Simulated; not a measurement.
# Dy2Ag4In2, PBE +U: a self-consistent calculation at fixed positions

Program: an electronic-structure code (development build), plane waves with its own PAW datasets. The cell matches entry 1509789 of the Crystallography Open Database, at 1.036 times its volume per atom.

## Input

Lengths are in Å, energies in eV and positions fractional. Keys for the starting density, mixing and convergence are left out.

```yaml
crystal:
  lattice:
    - [3.47582462, 3.47582462, 6.95164924]
    - [-3.47582462, 3.47582462, 0.0]
    - [3.47582462, 3.47582462, 0.0]
  atoms:
    - { symbol: Dy, position: [0.0, 0.0, 0.0], spin: 5.0 }
    - { symbol: Dy, position: [0.5, 0.5, 0.0], spin: 5.0 }
    - { symbol: Ag, position: [0.25, 0.0, 0.25] }
    - { symbol: Ag, position: [0.75, 0.5, 0.25] }
    - { symbol: Ag, position: [0.25, 0.5, 0.75] }
    - { symbol: Ag, position: [0.75, 0.0, 0.75] }
    - { symbol: In, position: [0.0, 0.5, 0.5] }
    - { symbol: In, position: [0.5, 0.0, 0.5] }
kpoints:
  mp_grid: { grid: [3, 4, 5], shift: [0.5, 0.5, 0.5] }
magnetization:
  spin_polarized: true
scf:
  occupations: { method: fermi_dirac }
  lower_state_search: full
hamiltonian:
  pseudopotentials: { kind: paw }
  xc: pbe
  hubbard: { projectors: atomic, sites: [{ species: Dy, l: f, u_eff: 5.74 }] }
basis:
  ecutwfc: 420
```

## Result

- Free energy: -62770.2682 eV per cell, -7846.2835 eV per atom (its zero depends on the PAW datasets)
- Energy extrapolated to zero smearing: -62770.2287 eV per cell
- Valence electrons: 142
- k-points at the start of the run: 30 (the crystal's symmetry wasn't imposed)
- Spin: collinear
- Total spin moment of the cell: about 0.0 μB

Electrons near each atom are the smooth valence density's integral over a sphere (radii in Å: Dy 1.40, Ag 1.40, In 1.40). The spheres may overlap, only waves up to 11 Å⁻¹ are summed, and the values aren't ionic charges. The spin moments are the program's own, from other spheres that don't overlap.

| Atom | Electrons | Spin moment, μB |
|---|---|---|
| Dy 1 | 17.74 | -5.08 |
| Dy 2 | 17.74 | 5.08 |
| Ag 3 | 18.13 | 0.00 |
| Ag 4 | 18.13 | 0.00 |
| Ag 5 | 18.13 | 0.00 |
| Ag 6 | 18.13 | 0.00 |
| In 7 | 11.48 | 0.01 |
| In 8 | 11.48 | -0.01 |

Long-wave Fourier components of the smooth valence density, as its integral over the cell times exp(-iG·r), in electrons:

| h k l | d, Å | Re | Im |
|---|---|---|---|
| 0 0 1 | 4.013 | 11.0 | 0.00 |
| 1 1 0 | 4.013 | 11.0 | 0.00 |
| 1 -1 0 | 4.013 | 11.0 | 0.00 |
| 2 0 1 | 4.013 | 11.0 | 0.00 |
| 1 1 1 | 3.476 | -11.1 | 0.00 |
| 1 -1 1 | 3.476 | -11.1 | 0.00 |
| 2 0 0 | 3.476 | -11.2 | 0.00 |
| 0 2 0 | 2.458 | 75.9 | 0.00 |
| 1 1 -1 | 2.458 | 75.8 | 0.00 |
| 1 -1 -1 | 2.458 | 75.8 | 0.00 |
| 2 0 2 | 2.458 | 75.9 | 0.00 |
| 3 1 1 | 2.458 | 75.8 | 0.00 |
| 3 -1 1 | 2.458 | 75.8 | 0.00 |
| 1 2 0 | 2.317 | 0.03 | 0.00 |

This state isn't known to be the ground state. An open f shell has many self-consistent states, and a run often ends in a higher one.
